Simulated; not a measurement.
# F6KRb2Hg, PBE: a self-consistent calculation at fixed positions

Program: an electronic-structure code (development build), plane waves with its own PAW datasets. The cell is a known structure type with other elements put in, then strained and with its atoms displaced. It was generated, and needn't be a real material.

## Input

Lengths are in Å, energies in eV and positions fractional. Keys for the starting density, mixing and convergence are left out.

```yaml
crystal:
  lattice:
    - [0.129298, 4.642395, 4.619986]
    - [4.747856, 0.03963, 4.709654]
    - [4.778396, 4.762603, 0.00909]
  atoms:
    - { symbol: F, position: [0.727633, 0.237658, 0.244088] }
    - { symbol: F, position: [0.228404, 0.757761, 0.204112] }
    - { symbol: F, position: [0.205888, 0.722512, 0.802057] }
    - { symbol: F, position: [0.777039, 0.21573, 0.784308] }
    - { symbol: F, position: [0.260154, 0.196771, 0.777569] }
    - { symbol: F, position: [0.761548, 0.703478, 0.255872] }
    - { symbol: K, position: [0.50404, 0.503318, 0.487153] }
    - { symbol: Rb, position: [0.221027, 0.264966, 0.250422] }
    - { symbol: Rb, position: [0.719412, 0.722343, 0.799476] }
    - { symbol: Hg, position: [0.009836, 0.005617, 0.98495] }
kpoints:
  mp_grid: { grid: [4, 4, 4], shift: [0.5, 0.5, 0.0] }
magnetization:
  spin_polarized: false
scf:
  occupations: { method: fermi_dirac }
  lower_state_search: "off"
hamiltonian:
  pseudopotentials: { kind: paw }
  xc: pbe
basis:
  ecutwfc: 420
```

## Result

- Free energy: -26740.0316 eV per cell, -2674.0032 eV per atom (its zero depends on the PAW datasets)
- Energy extrapolated to zero smearing: -26739.9449 eV per cell
- Valence electrons: 89
- k-points at the start of the run: 32
- Spin: not polarised

Electrons near each atom are the smooth valence density's integral over a sphere (radii in Å: F 0.96, K 1.40, Rb 1.40, Hg 1.40). The spheres may overlap, only waves up to 11 Å⁻¹ are summed, and the values aren't ionic charges.

| Atom | Electrons |
|---|---|
| F 1 | 6.64 |
| F 2 | 6.66 |
| F 3 | 6.64 |
| F 4 | 6.66 |
| F 5 | 6.68 |
| F 6 | 6.65 |
| K 7 | 8.02 |
| Rb 8 | 7.43 |
| Rb 9 | 7.43 |
| Hg 10 | 18.63 |

Long-wave Fourier components of the smooth valence density, as its integral over the cell times exp(-iG·r), in electrons:

| h k l | d, Å | Re | Im |
|---|---|---|---|
| 1 1 1 | 5.471 | 13.2 | 0.19 |
| 0 0 1 | 5.458 | 18.2 | 0.29 |
| 0 1 0 | 5.411 | 9.09 | -0.31 |
| 1 0 0 | 5.274 | 12.3 | -0.65 |
| 0 1 1 | 4.696 | 22.9 | 7.28 |
| 1 0 1 | 4.680 | 24.3 | -1.12 |
| 1 1 0 | 4.659 | 23.1 | -2.66 |
| 1 1 2 | 3.373 | 18.7 | -0.44 |
| 1 2 1 | 3.344 | 18.0 | -6.01 |
| 0 1 -1 | 3.332 | 17.3 | -2.70 |
| 2 1 1 | 3.273 | 16.3 | 4.36 |
| 1 0 -1 | 3.272 | 16.4 | -4.44 |
| 1 -1 0 | 3.259 | 16.0 | -3.18 |
| 1 2 2 | 2.868 | 8.29 | 0.42 |

This state isn't known to be the ground state.
